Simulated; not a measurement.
# Nb3Mn3Si3, a composed functional: a self-consistent calculation at fixed positions

Program: an electronic-structure code (development build), plane waves with its own PAW datasets. The cell is strained, with displaced atoms. It was generated, and needn't be a real material.

## Input

Lengths are in Å, energies in eV and positions fractional. Keys for the starting density, mixing and convergence are left out.

```yaml
crystal:
  lattice:
    - [6.298652, 0.018758, 0.024493]
    - [-3.133081, 5.447693, 0.010527]
    - [0.013563, 0.014562, 3.514365]
  atoms:
    - { symbol: Nb, position: [0.589123, 0.004736, 0.507238] }
    - { symbol: Nb, position: [0.40732, 0.41146, 0.523591] }
    - { symbol: Nb, position: [0.029645, 0.588727, 0.498715] }
    - { symbol: Mn, position: [0.262481, 0.018281, 0.98313] }
    - { symbol: Mn, position: [0.776135, 0.746503, 0.987242] }
    - { symbol: Mn, position: [0.993754, 0.24763, 0.979009] }
    - { symbol: Si, position: [0.315927, 0.685722, 0.026284] }
    - { symbol: Si, position: [0.657817, 0.341207, 0.017641] }
    - { symbol: Si, position: [0.021752, 0.011238, 0.501227] }
kpoints:
  mp_grid: { grid: [2, 2, 3], shift: [0, 0, 0] }
magnetization:
  spin_polarized: false
scf:
  occupations: { method: fermi_dirac, width: 0.0478 }
hamiltonian:
  pseudopotentials: { kind: paw }
  xc:
    exchange: hjs_pbesol
    correlation: pbesol
    exx: { coeff: 0.331, omega: 0.17 }
basis:
  ecutwfc: 420
```

## Result

The hybrid ran on the mesh above. Its free energy and density were then corrected to a 4×4×5 mesh, by adding the change that a PBEsol run showed between the two meshes.

- Free energy: -27075.5659 eV per cell, -3008.3962 eV per atom (its zero depends on the PAW datasets)
- Valence electrons: 96
- k-points at the start of the run: 8
- Spin: not polarised

Electrons near each atom are the smooth valence density's integral over a sphere (radii in Å: Nb 1.40, Mn 1.40, Si 1.40). The spheres may overlap, only waves up to 11 Å⁻¹ are summed, and the values aren't ionic charges.

| Atom | Electrons |
|---|---|
| Nb 1 | 11.39 |
| Nb 2 | 11.48 |
| Nb 3 | 11.61 |
| Mn 4 | 15.40 |
| Mn 5 | 15.00 |
| Mn 6 | 15.12 |
| Si 7 | 4.31 |
| Si 8 | 4.20 |
| Si 9 | 4.26 |

Long-wave Fourier components of the smooth valence density, as its integral over the cell times exp(-iG·r), in electrons:

| h k l | d, Å | Re | Im |
|---|---|---|---|
| 1 0 0 | 5.469 | 7.24 | -2.42 |
| 0 1 0 | 5.457 | 6.04 | -1.81 |
| 1 -1 0 | 5.441 | 4.68 | -1.48 |
| 0 0 1 | 3.514 | 12.1 | 4.71 |
| 1 1 0 | 3.158 | -16.6 | -4.84 |
| 2 -1 0 | 3.149 | -13.7 | 10.1 |
| 1 -2 0 | 3.142 | -15.7 | -7.92 |
| 1 0 1 | 2.971 | 14.2 | 2.23 |
| 0 1 1 | 2.966 | 14.0 | -0.06 |
| 1 -1 1 | 2.955 | 13.1 | -1.37 |
| 1 -1 -1 | 2.949 | 13.7 | -4.99 |
| 0 1 -1 | 2.943 | 11.4 | -1.61 |
| 1 0 -1 | 2.942 | 13.1 | 1.32 |
| 2 0 0 | 2.735 | 1.15 | 3.01 |

This state isn't known to be the ground state.
